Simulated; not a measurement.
# Ga2Ru2, r2SCAN: a self-consistent calculation at fixed positions

Program: an electronic-structure code (development build), plane waves with its own PAW datasets. The cell is disordered. It was generated, and needn't be a real material.

## Input

Lengths are in Å, energies in eV and positions fractional. Keys for the starting density, mixing and convergence are left out.

```yaml
crystal:
  lattice:
    - [4.054317, 0.152286, -0.02259]
    - [0.426874, 4.258268, 0.990799]
    - [-0.377156, -0.750763, 3.396228]
  atoms:
    - { symbol: Ga, position: [0.759178, 0.239092, 0.057429] }
    - { symbol: Ga, position: [0.17213, 0.174276, 0.629124] }
    - { symbol: Ru, position: [0.901683, 0.702082, 0.722476] }
    - { symbol: Ru, position: [0.423717, 0.812358, 0.167525] }
kpoints:
  mp_grid: { grid: [5, 4, 5], shift: [0.5, 0.5, 0.0] }
magnetization:
  spin_polarized: false
scf:
  occupations: { method: fermi_dirac }
  lower_state_search: "off"
hamiltonian:
  pseudopotentials: { kind: paw }
  xc: r2scan
basis:
  ecutwfc: 500
```

## Result

- Free energy: -19360.4631 eV per cell, -4840.1158 eV per atom (its zero depends on the PAW datasets)
- Energy extrapolated to zero smearing: -19360.4033 eV per cell
- Valence electrons: 58
- k-points at the start of the run: 50
- Spin: not polarised

Electrons near each atom are the smooth valence density's integral over a sphere (radii in Å: Ga 1.40, Ru 1.40). The spheres may overlap, only waves up to 11 Å⁻¹ are summed, and the values aren't ionic charges.

| Atom | Electrons |
|---|---|
| Ga 1 | 12.38 |
| Ga 2 | 12.58 |
| Ru 3 | 15.31 |
| Ru 4 | 15.30 |

Long-wave Fourier components of the smooth valence density, as the integral over the cell of the density times exp(-iG·r), in electrons:

| h k l | d, Å | Re | Im |
|---|---|---|---|
| 0 1 0 | 4.354 | 6.72 | 3.19 |
| 1 0 0 | 3.991 | 4.62 | 2.58 |
| 0 0 1 | 3.472 | 5.97 | 4.94 |
| 1 1 0 | 3.159 | -3.23 | -11.6 |
| 1 0 -1 | 2.795 | -7.50 | -6.52 |
| 1 -1 0 | 2.764 | -4.04 | -1.53 |
| 0 1 1 | 2.737 | 1.24 | -3.10 |
| 0 1 -1 | 2.693 | -1.31 | 2.69 |
| 1 0 1 | 2.474 | -6.36 | 24.9 |
| 1 1 -1 | 2.442 | 18.5 | 12.7 |
| 1 -1 -1 | 2.271 | -26.1 | -10.8 |
| 1 1 1 | 2.244 | 5.70 | -11.4 |
| 0 2 0 | 2.177 | -21.5 | -6.06 |
| 1 -1 1 | 2.069 | -4.85 | 17.2 |

This state isn't known to be the ground state.
